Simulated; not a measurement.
# HoSi2Ta2, PBE: a self-consistent calculation at fixed positions

Program: an electronic-structure code (development build), plane waves with its own PAW datasets. The cell is a known structure type with other elements put in, at an estimated volume. It was generated, and needn't be a real material.

## Input

Lengths are in Å, energies in eV and positions fractional. Keys for the starting density, mixing and convergence are left out.

```yaml
crystal:
  lattice:
    - [0.0, 4.043294, 0.0]
    - [4.043294, 0.0, 0.0]
    - [2.021647, 2.021647, -5.391059]
  atoms:
    - { symbol: Ho, position: [0.0, 0.0, 0.0] }
    - { symbol: Si, position: [0.372, 0.372, 0.256] }
    - { symbol: Si, position: [0.628, 0.628, 0.744] }
    - { symbol: Ta, position: [0.75, 0.25, 0.5] }
    - { symbol: Ta, position: [0.25, 0.75, 0.5] }
kpoints:
  mp_grid: { grid: [5, 5, 4], shift: [0.0, 0.0, 0.0] }
magnetization:
  spin_polarized: false
scf:
  occupations: { method: methfessel_paxton, width: 0.2866 }
  lower_state_search: "off"
hamiltonian:
  pseudopotentials: { kind: paw }
  xc: pbe
basis:
  ecutwfc: 420
```

## Result

- Free energy: -32453.5888 eV per cell, -6490.7178 eV per atom (its zero depends on the PAW datasets)
- Energy extrapolated to zero smearing: -32453.5220 eV per cell
- Valence electrons: 55
- k-points at the start of the run: 33
- Spin: not polarised

Electrons near each atom are the smooth valence density's integral over a sphere (radii in Å: Ho 1.40, Si 1.40, Ta 1.40). The spheres may overlap, only waves up to 11 Å⁻¹ are summed, and the values aren't ionic charges.

| Atom | Electrons |
|---|---|
| Ho 1 | 18.95 |
| Si 2 | 4.10 |
| Si 3 | 4.10 |
| Ta 4 | 11.73 |
| Ta 5 | 11.73 |

Long-wave Fourier components of the smooth valence density, as its integral over the cell times exp(-iG·r), in electrons:

| h k l | d, Å | Re | Im |
|---|---|---|---|
| 0 0 1 | 5.391 | -3.11 | 0.00 |
| 0 1 0 | 3.786 | 13.0 | 0.00 |
| 0 1 1 | 3.786 | 13.0 | 0.00 |
| 1 0 0 | 3.786 | 13.0 | 0.00 |
| 1 0 1 | 3.786 | 13.0 | 0.00 |
| 1 1 1 | 2.859 | 2.64 | 0.00 |
| 1 -1 0 | 2.859 | 2.64 | 0.00 |
| 0 0 2 | 2.696 | 22.4 | 0.00 |
| 0 1 2 | 2.686 | 13.8 | 0.00 |
| 0 1 -1 | 2.686 | 13.8 | 0.00 |
| 1 0 2 | 2.686 | 13.8 | 0.00 |
| 1 0 -1 | 2.686 | 13.8 | 0.00 |
| 1 1 0 | 2.526 | 22.2 | 0.00 |
| 1 1 2 | 2.526 | 22.2 | 0.00 |

This state isn't known to be the ground state.
